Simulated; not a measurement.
# Ti2F10Ca2, PBE: a self-consistent calculation at fixed positions

Program: an electronic-structure code (development build), plane waves with its own PAW datasets. The cell is disordered. It was generated, and needn't be a real material.

## Input

Lengths are in Å, energies in eV and positions fractional. Keys for the starting density, mixing and convergence are left out.

```yaml
crystal:
  lattice:
    - [5.977148, 0.542169, 0.008639]
    - [0.965926, 5.964477, -0.797236]
    - [-0.171928, 0.217988, 6.810179]
  atoms:
    - { symbol: Ti, position: [0.604687, 0.537565, 0.777167] }
    - { symbol: Ti, position: [0.566121, 0.904293, 0.197329] }
    - { symbol: F, position: [0.391167, 0.600335, 0.355044] }
    - { symbol: F, position: [0.152871, 0.811534, 0.653732] }
    - { symbol: F, position: [0.187487, 0.899146, 0.395915] }
    - { symbol: F, position: [0.251045, 0.463083, 0.966813] }
    - { symbol: F, position: [0.40063, 0.959262, 0.699095] }
    - { symbol: F, position: [0.869177, 0.063519, 0.423292] }
    - { symbol: F, position: [0.515796, 0.383331, 0.135229] }
    - { symbol: F, position: [0.849937, 0.773031, 0.496228] }
    - { symbol: F, position: [0.719153, 0.530061, 0.384466] }
    - { symbol: F, position: [0.919063, 0.776629, 0.82558] }
    - { symbol: Ca, position: [0.999972, 0.155706, 0.049128] }
    - { symbol: Ca, position: [0.1482, 0.351423, 0.547563] }
kpoints:
  mp_grid: { grid: [3, 3, 3], shift: [0.0, 0.5, 0.5] }
magnetization:
  spin_polarized: false
scf:
  occupations: { method: fermi_dirac }
  lower_state_search: "off"
hamiltonian:
  pseudopotentials: { kind: paw }
  xc: pbe
basis:
  ecutwfc: 420
```

## Result

- Free energy: -16700.9212 eV per cell, -1192.9229 eV per atom (its zero depends on the PAW datasets)
- Energy extrapolated to zero smearing: -16700.6021 eV per cell
- Valence electrons: 114
- k-points at the start of the run: 14
- Spin: not polarised

Electrons near each atom are the smooth valence density's integral over a sphere (radii in Å: Ti 1.40, F 0.96, Ca 1.40). The spheres may overlap, only waves up to 11 Å⁻¹ are summed, and the values aren't ionic charges.

| Atom | Electrons |
|---|---|
| Ti 1 | 10.16 |
| Ti 2 | 10.15 |
| F 3 | 6.56 |
| F 4 | 6.53 |
| F 5 | 6.54 |
| F 6 | 6.59 |
| F 7 | 6.57 |
| F 8 | 6.58 |
| F 9 | 6.56 |
| F 10 | 6.54 |
| F 11 | 6.57 |
| F 12 | 6.55 |
| Ca 13 | 8.19 |
| Ca 14 | 8.18 |

Long-wave Fourier components of the smooth valence density, as its integral over the cell times exp(-iG·r), in electrons:

| h k l | d, Å | Re | Im |
|---|---|---|---|
| 0 0 1 | 6.779 | -13.8 | -2.49 |
| 0 1 0 | 5.877 | -2.63 | 16.5 |
| 1 0 0 | 5.817 | -2.15 | -1.87 |
| 1 1 0 | 4.759 | 10.3 | -4.68 |
| 0 1 -1 | 4.682 | 1.58 | -8.60 |
| 1 0 1 | 4.425 | -2.64 | 9.09 |
| 1 0 -1 | 4.404 | -15.0 | -8.23 |
| 0 1 1 | 4.233 | -12.9 | -17.7 |
| 1 1 -1 | 4.047 | -0.20 | 10.5 |
| 1 1 1 | 3.759 | -3.02 | -0.20 |
| 1 -1 0 | 3.705 | 18.3 | 1.98 |
| 0 0 2 | 3.390 | 0.86 | 5.57 |
| 1 -1 1 | 3.347 | 16.7 | 8.06 |
| 1 -1 -1 | 3.163 | -11.7 | 7.09 |

This state isn't known to be the ground state.
